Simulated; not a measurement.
# Ni12W3, PBE: a self-consistent calculation at fixed positions

Program: an electronic-structure code (development build), plane waves with its own PAW datasets. The cell is a slab in vacuum. It was generated, and needn't be a real material.

## Input

Lengths are in Å, energies in eV and positions fractional. Keys for the starting density, mixing and convergence are left out.

```yaml
crystal:
  lattice:
    - [4.431417, 0.0, 0.0]
    - [-1.359598, 3.257472, 0.0]
    - [0.0, 0.0, 20.794899]
  atoms:
    - { symbol: Ni, position: [0.541765, 0.822859, 0.172067] }
    - { symbol: Ni, position: [0.519837, 0.331051, 0.365235] }
    - { symbol: Ni, position: [0.413954, 0.808871, 0.5524] }
    - { symbol: Ni, position: [0.759652, 0.435377, 0.096956] }
    - { symbol: Ni, position: [0.703831, 0.90561, 0.286196] }
    - { symbol: Ni, position: [0.650557, 0.411986, 0.477336] }
    - { symbol: Ni, position: [0.388033, 0.775949, 0.057889] }
    - { symbol: Ni, position: [0.332235, 0.22307, 0.243789] }
    - { symbol: Ni, position: [0.263402, 0.706006, 0.439533] }
    - { symbol: Ni, position: [0.16337, 0.152101, 0.133214] }
    - { symbol: Ni, position: [0.09484, 0.618627, 0.322758] }
    - { symbol: Ni, position: [0.041878, 0.089283, 0.513498] }
    - { symbol: W, position: [0.990458, 0.051272, 0.019025] }
    - { symbol: W, position: [0.925213, 0.518927, 0.208371] }
    - { symbol: W, position: [0.878987, 0.014151, 0.39783] }
kpoints:
  mp_grid: { grid: [5, 6, 1], shift: [0.0, 0.0, 0.0] }
magnetization:
  spin_polarized: false
scf:
  occupations: { method: fermi_dirac }
  lower_state_search: "off"
hamiltonian:
  pseudopotentials: { kind: paw }
  xc: pbe
basis:
  ecutwfc: 420
```

## Result

- Free energy: -101226.1537 eV per cell, -6748.4102 eV per atom (its zero depends on the PAW datasets)
- Energy extrapolated to zero smearing: -101225.8822 eV per cell
- Valence electrons: 258
- k-points at the start of the run: 16
- Spin: not polarised

Electrons near each atom are the smooth valence density's integral over a sphere (radii in Å: Ni 1.38, W 1.40). The spheres may overlap, only waves up to 11 Å⁻¹ are summed, and the values aren't ionic charges.

| Atom | Electrons |
|---|---|
| Ni 1 | 18.22 |
| Ni 2 | 18.21 |
| Ni 3 | 17.34 |
| Ni 4 | 18.10 |
| Ni 5 | 18.19 |
| Ni 6 | 17.91 |
| Ni 7 | 17.92 |
| Ni 8 | 18.13 |
| Ni 9 | 18.10 |
| Ni 10 | 18.19 |
| Ni 11 | 18.15 |
| Ni 12 | 17.71 |
| W 13 | 12.23 |
| W 14 | 12.74 |
| W 15 | 12.75 |

Long-wave Fourier components of the smooth valence density, as the integral over the cell of the density times exp(-iG·r), in electrons:

| h k l | d, Å | Re | Im |
|---|---|---|---|
| 0 0 1 | 20.795 | -34.1 | -135 |
| 0 0 2 | 10.397 | 27.3 | -16.3 |
| 0 0 3 | 6.932 | -29.0 | -27.2 |
| 0 0 4 | 5.199 | 13.6 | -24.0 |
| 0 0 5 | 4.159 | -25.0 | 0.45 |
| 1 0 0 | 4.090 | -15.6 | -12.1 |
| 1 0 1 | 4.013 | 7.89 | 12.5 |
| 1 0 -1 | 4.013 | 6.09 | -3.10 |
| 1 0 2 | 3.806 | -3.93 | -1.52 |
| 1 0 -2 | 3.806 | 9.56 | -15.2 |
| 1 0 3 | 3.522 | 11.1 | 2.47 |
| 1 0 -3 | 3.522 | 2.66 | 7.42 |
| 0 0 6 | 3.466 | 6.24 | -9.22 |
| 0 1 0 | 3.257 | 9.09 | 10.3 |

This state isn't known to be the ground state. Spin polarisation was switched off, and a magnetic state may lie much lower.
